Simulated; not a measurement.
# S4GeHgCu2, PBE: a self-consistent calculation at fixed positions

Program: an electronic-structure code (development build), plane waves with its own PAW datasets. The cell is strained, with displaced atoms. It was generated, and needn't be a real material.

## Input

Lengths are in Å, energies in eV and positions fractional. Keys for the starting density, mixing and convergence are left out.

```yaml
crystal:
  lattice:
    - [-0.012025, 5.598158, 0.041266]
    - [5.600279, -0.012025, 0.008799]
    - [2.785675, 2.753427, -5.333731]
  atoms:
    - { symbol: S, position: [0.457517, 0.420855, 0.70651] }
    - { symbol: S, position: [0.572084, 0.106126, 0.308809] }
    - { symbol: S, position: [0.864162, 0.87131, 0.736701] }
    - { symbol: S, position: [0.160867, 0.594266, 0.256686] }
    - { symbol: Ge, position: [0.478155, 0.462191, 0.032918] }
    - { symbol: Hg, position: [0.03702, 0.024255, 0.955293] }
    - { symbol: Cu, position: [0.743751, 0.2774, 0.472149] }
    - { symbol: Cu, position: [0.249389, 0.763574, 0.483791] }
kpoints:
  mp_grid: { grid: [4, 4, 4], shift: [0.5, 0.0, 0.5] }
magnetization:
  spin_polarized: true
  magnetic_field: -24.19
scf:
  occupations: { method: fermi_dirac, width: 0.1317 }
hamiltonian:
  pseudopotentials: { kind: paw }
  xc: pbe
basis:
  ecutwfc: 420
```

## Result

- Free energy: -34968.6487 eV per cell, -4371.0811 eV per atom (its zero depends on the PAW datasets)
- Energy extrapolated to zero smearing: -34968.6344 eV per cell
- Valence electrons: 96
- k-points at the start of the run: 32
- Spin: collinear, with every site's spin moment under 0.01 μB

Electrons near each atom are the smooth valence density's integral over a sphere (radii in Å: S 1.32, Ge 1.40, Hg 1.40, Cu 1.40). The spheres may overlap, only waves up to 11 Å⁻¹ are summed, and the values aren't ionic charges.

| Atom | Electrons |
|---|---|
| S 1 | 5.42 |
| S 2 | 5.49 |
| S 3 | 5.32 |
| S 4 | 5.47 |
| Ge 5 | 13.09 |
| Hg 6 | 18.53 |
| Cu 7 | 18.81 |
| Cu 8 | 18.70 |

Long-wave Fourier components of the smooth valence density, as its integral over the cell times exp(-iG·r), in electrons:

| h k l | d, Å | Re | Im |
|---|---|---|---|
| 0 0 1 | 5.358 | -9.61 | -2.38 |
| 1 0 0 | 4.992 | 0.80 | -5.07 |
| 0 1 0 | 4.970 | 2.41 | -4.25 |
| 0 1 1 | 4.957 | 3.28 | 2.71 |
| 1 0 1 | 4.932 | 4.66 | 1.61 |
| 1 -1 0 | 3.968 | -5.78 | -7.07 |
| 1 1 1 | 3.950 | -6.04 | 0.53 |
| 1 -1 -1 | 3.201 | 51.0 | -13.8 |
| 1 1 0 | 3.199 | 51.8 | 5.89 |
| 1 -1 1 | 3.176 | 51.9 | 19.2 |
| 1 1 2 | 3.161 | 50.8 | -4.14 |
| 1 0 -1 | 3.032 | 5.21 | -9.74 |
| 0 1 -1 | 3.016 | 5.53 | -9.10 |
| 0 1 2 | 3.007 | 4.44 | 7.84 |

This state isn't known to be the ground state.
